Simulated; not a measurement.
# La3Ga, r2SCANh: a self-consistent calculation at fixed positions

Program: an electronic-structure code (development build), plane waves with its own PAW datasets. The cell is strained, with displaced atoms. It was generated, and needn't be a real material.

## Input

Lengths are in Å, energies in eV and positions fractional. Keys for the starting density, mixing and convergence are left out.

```yaml
crystal:
  lattice:
    - [5.775124, 0.000995, -0.040003]
    - [0.000995, 5.72821, 0.031138]
    - [-0.040003, 0.031138, 5.773715]
  atoms:
    - { symbol: La, position: [0.962711, 0.503701, 0.46318] }
    - { symbol: La, position: [0.492507, 0.010808, 0.457592] }
    - { symbol: La, position: [0.458884, 0.509225, 0.023295] }
    - { symbol: Ga, position: [0.047588, 0.986058, 0.005837] }
kpoints:
  mp_grid: { grid: [2, 2, 2], shift: [0, 0, 0] }
magnetization:
  spin_polarized: false
scf:
  occupations: { method: gaussian, width: 0.0135 }
hamiltonian:
  pseudopotentials: { kind: paw }
  xc: r2scanh
basis:
  ecutwfc: 500
```

## Result

The hybrid ran on the mesh above. Its free energy and density were then corrected to a 3×3×3 mesh, by adding the change that an r2SCAN run showed between the two meshes.

- Free energy: -22582.3351 eV per cell, -5645.5838 eV per atom (its zero depends on the PAW datasets)
- Valence electrons: 46
- k-points at the start of the run: 8
- Spin: not polarised

Electrons near each atom are the smooth valence density's integral over a sphere (radii in Å: La 1.40, Ga 1.40). The spheres may overlap, only waves up to 11 Å⁻¹ are summed, and the values aren't ionic charges.

| Atom | Electrons |
|---|---|
| La 1 | 8.06 |
| La 2 | 8.07 |
| La 3 | 8.07 |
| Ga 4 | 11.58 |

Long-wave Fourier components of the smooth valence density, as its integral over the cell times exp(-iG·r), in electrons:

| h k l | d, Å | Re | Im |
|---|---|---|---|
| 1 0 0 | 5.775 | 3.28 | -4.00 |
| 0 0 1 | 5.773 | 4.11 | -5.61 |
| 0 1 0 | 5.728 | 3.67 | 1.13 |
| 1 0 -1 | 4.111 | 4.67 | -6.39 |
| 0 1 1 | 4.088 | 4.73 | 1.82 |
| 1 1 0 | 4.068 | 4.50 | -2.16 |
| 1 -1 0 | 4.066 | 3.87 | -4.32 |
| 1 0 1 | 4.055 | 4.54 | -4.86 |
| 0 1 -1 | 4.044 | 4.80 | 1.19 |
| 1 -1 -1 | 3.352 | 22.2 | -1.77 |
| 1 1 -1 | 3.328 | 22.6 | -1.45 |
| 1 1 1 | 3.322 | 22.3 | 0.94 |
| 1 -1 1 | 3.297 | 21.2 | 0.68 |
| 2 0 0 | 2.887 | 17.3 | -1.21 |

This state isn't known to be the ground state.
